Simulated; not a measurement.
# Si2Er, r2SCAN: a self-consistent calculation at fixed positions

Program: an electronic-structure code (development build), plane waves with its own PAW datasets. The cell is a known structure type with other elements put in, at an estimated volume. It was generated, and needn't be a real material.

## Input

Lengths are in Å, energies in eV and positions fractional. Keys for the starting density, mixing and convergence are left out.

```yaml
crystal:
  lattice:
    - [3.676034, 0.0, 0.0]
    - [-1.838017, 3.18354, 0.0]
    - [0.0, 0.0, 4.272087]
  atoms:
    - { symbol: Si, position: [0.3333, 0.6667, 0.5] }
    - { symbol: Si, position: [0.6666, 0.3333, 0.5] }
    - { symbol: Er, position: [0.0, 0.0, 0.0] }
kpoints:
  mp_grid: { grid: [6, 6, 4], shift: [0.0, 0.0, 0.5] }
magnetization:
  spin_polarized: false
scf:
  occupations: { method: fermi_dirac }
  lower_state_search: "off"
hamiltonian:
  pseudopotentials: { kind: paw }
  xc: r2scan
basis:
  ecutwfc: 500
```

## Result

- Free energy: -13375.7620 eV per cell, -4458.5873 eV per atom (its zero depends on the PAW datasets)
- Energy extrapolated to zero smearing: -13375.5965 eV per cell
- Valence electrons: 30
- k-points at the start of the run: 26
- Spin: not polarised

Electrons near each atom are the smooth valence density's integral over a sphere (radii in Å: Si 1.40, Er 1.40). The spheres may overlap, only waves up to 11 Å⁻¹ are summed, and the values aren't ionic charges.

| Atom | Electrons |
|---|---|
| Si 1 | 4.20 |
| Si 2 | 4.20 |
| Er 3 | 20.15 |

Long-wave Fourier components of the smooth valence density, as its integral over the cell times exp(-iG·r), in electrons:

| h k l | d, Å | Re | Im |
|---|---|---|---|
| 0 0 1 | 4.272 | 13.2 | 0.00 |
| 0 1 0 | 3.183 | 13.8 | 0.00 |
| 1 0 0 | 3.183 | 13.8 | 0.00 |
| 1 -1 0 | 3.183 | 13.8 | 0.00 |
| 0 1 1 | 2.553 | 13.6 | 0.00 |
| 0 1 -1 | 2.553 | 13.6 | 0.00 |
| 1 0 1 | 2.553 | 13.6 | 0.00 |
| 1 0 -1 | 2.553 | 13.6 | 0.00 |
| 1 -1 1 | 2.553 | 13.6 | 0.00 |
| 1 -1 -1 | 2.553 | 13.6 | 0.00 |
| 0 0 2 | 2.136 | 11.3 | 0.00 |
| 1 1 0 | 1.838 | 8.98 | 0.00 |
| 1 -2 0 | 1.838 | 8.98 | 0.00 |
| 2 -1 0 | 1.838 | 8.98 | 0.00 |

A later search on this cell and these settings reached a state 8.9 meV per atom lower, so the state above isn't the ground state.
